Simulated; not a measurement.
# Zr4Se4, a composed functional: a self-consistent calculation at fixed positions

Program: an electronic-structure code (development build), plane waves with its own PAW datasets. The cell is disordered. It was generated, and needn't be a real material.

## Input

Lengths are in Å, energies in eV and positions fractional. Keys for the starting density, mixing and convergence are left out.

```yaml
crystal:
  lattice:
    - [5.854325, 0.889339, -0.11274]
    - [-0.320757, 5.686065, -0.264242]
    - [0.026995, -0.45549, 5.445323]
  atoms:
    - { symbol: Zr, position: [0.552331, 0.643022, 0.129139] }
    - { symbol: Zr, position: [0.342165, 0.402254, 0.547151] }
    - { symbol: Zr, position: [0.386933, 0.136781, 0.008646] }
    - { symbol: Zr, position: [0.831224, 0.538787, 0.605219] }
    - { symbol: Se, position: [0.092547, 0.716569, 0.258594] }
    - { symbol: Se, position: [0.945591, 0.347326, 0.047451] }
    - { symbol: Se, position: [0.862715, 0.932097, 0.959063] }
    - { symbol: Se, position: [0.76905, 0.020756, 0.455275] }
kpoints:
  mp_grid: { grid: [3, 3, 4], shift: [0.5, 0.0, 0.5] }
magnetization:
  spin_polarized: false
scf:
  occupations: { method: fermi_dirac, width: 0.0158 }
  lower_state_search: "off"
hamiltonian:
  pseudopotentials: { kind: paw }
  xc: { exchange: slater, correlation: lyp }
basis:
  ecutwfc: 420
```

## Result

- Free energy: -37504.6425 eV per cell, -4688.0803 eV per atom (its zero depends on the PAW datasets)
- Energy extrapolated to zero smearing: -37504.6398 eV per cell
- Valence electrons: 112
- k-points at the start of the run: 18
- Spin: not polarised

Electrons near each atom are the smooth valence density's integral over a sphere (radii in Å: Zr 1.40, Se 1.40). The spheres may overlap, only waves up to 11 Å⁻¹ are summed, and the values aren't ionic charges.

| Atom | Electrons |
|---|---|
| Zr 1 | 10.09 |
| Zr 2 | 10.00 |
| Zr 3 | 9.98 |
| Zr 4 | 10.04 |
| Se 5 | 15.24 |
| Se 6 | 15.21 |
| Se 7 | 15.23 |
| Se 8 | 14.99 |

Long-wave Fourier components of the smooth valence density, as its integral over the cell times exp(-iG·r), in electrons:

| h k l | d, Å | Re | Im |
|---|---|---|---|
| 1 0 0 | 5.895 | 19.0 | 19.1 |
| 0 1 0 | 5.629 | -1.07 | 3.32 |
| 0 0 1 | 5.418 | 12.0 | -17.2 |
| 1 1 0 | 4.273 | -2.97 | 20.4 |
| 0 1 -1 | 4.179 | -5.67 | -3.78 |
| 1 0 -1 | 4.018 | 12.8 | 4.73 |
| 1 0 1 | 3.961 | 2.00 | -6.37 |
| 1 -1 0 | 3.895 | 3.72 | 8.18 |
| 0 1 1 | 3.676 | 16.4 | -1.69 |
| 1 1 -1 | 3.545 | -8.59 | -9.97 |
| 1 -1 1 | 3.288 | 2.27 | 9.35 |
| 1 1 1 | 3.192 | 0.35 | -23.6 |
| 1 -1 -1 | 3.051 | 0.04 | -10.8 |
| 2 0 0 | 2.948 | 0.83 | 22.3 |

This state isn't known to be the ground state.
